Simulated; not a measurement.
# I4Cr2, PBE: a self-consistent calculation at fixed positions

Program: an electronic-structure code (development build), plane waves with its own PAW datasets. The cell is disordered. It was generated, and needn't be a real material.

## Input

Lengths are in Å, energies in eV and positions fractional. Keys for the starting density, mixing and convergence are left out.

```yaml
crystal:
  lattice:
    - [5.287819, -0.616526, 0.008855]
    - [-0.967996, 7.092279, 0.693214]
    - [0.753275, -0.487253, 5.956926]
  atoms:
    - { symbol: I, position: [0.888071, 0.154969, 0.149067] }
    - { symbol: I, position: [0.14815, 0.498976, 0.742132] }
    - { symbol: I, position: [0.564643, 0.210906, 0.658105] }
    - { symbol: I, position: [0.964489, 0.911496, 0.65841] }
    - { symbol: Cr, position: [0.677104, 0.600004, 0.291721] }
    - { symbol: Cr, position: [0.296833, 0.859916, 0.099678] }
kpoints:
  mp_grid: { grid: [4, 3, 3], shift: [0.5, 0.5, 0.5] }
magnetization:
  spin_polarized: false
scf:
  occupations: { method: fermi_dirac }
  lower_state_search: "off"
hamiltonian:
  pseudopotentials: { kind: paw }
  xc: pbe
basis:
  ecutwfc: 420
```

## Result

- Free energy: -36796.6204 eV per cell, -6132.7701 eV per atom (its zero depends on the PAW datasets)
- Energy extrapolated to zero smearing: -36796.2457 eV per cell
- Valence electrons: 96
- k-points at the start of the run: 18
- Spin: not polarised

Electrons near each atom are the smooth valence density's integral over a sphere (radii in Å: I 1.40, Cr 1.40). The spheres may overlap, only waves up to 11 Å⁻¹ are summed, and the values aren't ionic charges.

| Atom | Electrons |
|---|---|
| I 1 | 14.99 |
| I 2 | 14.96 |
| I 3 | 15.00 |
| I 4 | 14.96 |
| Cr 5 | 12.50 |
| Cr 6 | 12.51 |

Long-wave Fourier components of the smooth valence density, as its integral over the cell times exp(-iG·r), in electrons:

| h k l | d, Å | Re | Im |
|---|---|---|---|
| 0 1 0 | 6.963 | 7.78 | -2.10 |
| 0 0 1 | 5.965 | -1.25 | 8.27 |
| 1 0 0 | 5.107 | 11.1 | 5.69 |
| 1 -1 0 | 4.719 | -5.28 | -0.58 |
| 0 1 1 | 4.607 | 13.3 | -0.43 |
| 0 1 -1 | 4.457 | -2.38 | 4.56 |
| 1 0 1 | 4.178 | 17.2 | -3.12 |
| 1 -1 1 | 3.908 | -8.75 | 6.15 |
| 1 1 0 | 3.701 | 18.5 | 7.36 |
| 1 0 -1 | 3.638 | -9.13 | -15.8 |
| 1 -1 -1 | 3.524 | -16.3 | 17.0 |
| 0 2 0 | 3.482 | 3.14 | -5.41 |
| 1 1 1 | 3.327 | -34.5 | -25.0 |
| 1 -2 0 | 3.284 | -7.82 | -17.5 |

This state isn't known to be the ground state.
